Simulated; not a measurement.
# O6Cl2Cr2Ca4, a composed functional: a self-consistent calculation at fixed positions

Program: an electronic-structure code (development build), plane waves with its own PAW datasets. The cell is a known structure type with other elements put in, at an estimated volume. It was generated, and needn't be a real material.

## Input

Lengths are in Å, energies in eV and positions fractional. Keys for the starting density, mixing and convergence are left out.

```yaml
crystal:
  lattice:
    - [3.81891006, 0.0, 0.0]
    - [0.0, 3.81891006, 0.0]
    - [0.0, 0.0, 13.98263014]
  atoms:
    - { symbol: O, position: [0.25, 0.75, 0.2285] }
    - { symbol: O, position: [0.75, 0.25, 0.2285] }
    - { symbol: O, position: [0.75, 0.25, 0.7715] }
    - { symbol: O, position: [0.25, 0.75, 0.7715] }
    - { symbol: Cl, position: [0.25, 0.25, 0.42383] }
    - { symbol: Cl, position: [0.75, 0.75, 0.57617] }
    - { symbol: Cr, position: [0.25, 0.25, 0.20508] }
    - { symbol: Cr, position: [0.75, 0.75, 0.79492] }
    - { symbol: Ca, position: [0.75, 0.75, 0.09766] }
    - { symbol: Ca, position: [0.25, 0.25, 0.90234] }
    - { symbol: O, position: [0.25, 0.25, 0.0752] }
    - { symbol: O, position: [0.75, 0.75, 0.9248] }
    - { symbol: Ca, position: [0.75, 0.75, 0.34375] }
    - { symbol: Ca, position: [0.25, 0.25, 0.65625] }
kpoints:
  mp_grid: { grid: [5, 5, 2], shift: [0.0, 0.0, 0.5] }
magnetization:
  spin_polarized: false
scf:
  occupations: { method: fermi_dirac, width: 0.0329 }
  lower_state_search: "off"
hamiltonian:
  pseudopotentials: { kind: paw }
  xc: { exchange: { b88: 0.62, pbe: 0.38 }, correlation: pbe }
basis:
  ecutwfc: 420
```

## Result

- Free energy: -19632.2664 eV per cell, -1402.3047 eV per atom (its zero depends on the PAW datasets)
- Energy extrapolated to zero smearing: -19632.2365 eV per cell
- Valence electrons: 118
- k-points at the start of the run: 6
- Spin: not polarised

Electrons near each atom are the smooth valence density's integral over a sphere (radii in Å: O 0.95, Cl 1.28, Cr 1.40, Ca 1.40). The spheres may overlap, only waves up to 11 Å⁻¹ are summed, and the values aren't ionic charges.

| Atom | Electrons |
|---|---|
| O 1 | 5.72 |
| O 2 | 5.72 |
| O 3 | 5.72 |
| O 4 | 5.72 |
| Cl 5 | 6.26 |
| Cl 6 | 6.26 |
| Cr 7 | 14.57 |
| Cr 8 | 14.57 |
| Ca 9 | 8.44 |
| Ca 10 | 8.44 |
| O 11 | 5.66 |
| O 12 | 5.66 |
| Ca 13 | 8.45 |
| Ca 14 | 8.45 |

Long-wave Fourier components of the smooth valence density, as its integral over the cell times exp(-iG·r), in electrons:

| h k l | d, Å | Re | Im |
|---|---|---|---|
| 0 0 1 | 13.983 | 14.4 | 0.00 |
| 0 0 2 | 6.991 | -30.7 | 0.00 |
| 0 0 3 | 4.661 | -15.0 | 0.00 |
| 0 1 1 | 3.684 | -10.4 | 0.00 |
| 0 1 -1 | 3.684 | 10.4 | 0.00 |
| 1 0 1 | 3.684 | -10.4 | 0.00 |
| 1 0 -1 | 3.684 | 10.4 | 0.00 |
| 0 0 4 | 3.496 | 1.02 | 0.00 |
| 0 1 2 | 3.352 | -11.6 | 0.00 |
| 0 1 -2 | 3.352 | 11.6 | 0.00 |
| 1 0 2 | 3.352 | -11.6 | 0.00 |
| 1 0 -2 | 3.352 | 11.6 | 0.00 |
| 0 1 3 | 2.954 | 9.23 | 0.00 |
| 0 1 -3 | 2.954 | -9.23 | 0.00 |

This state isn't known to be the ground state.
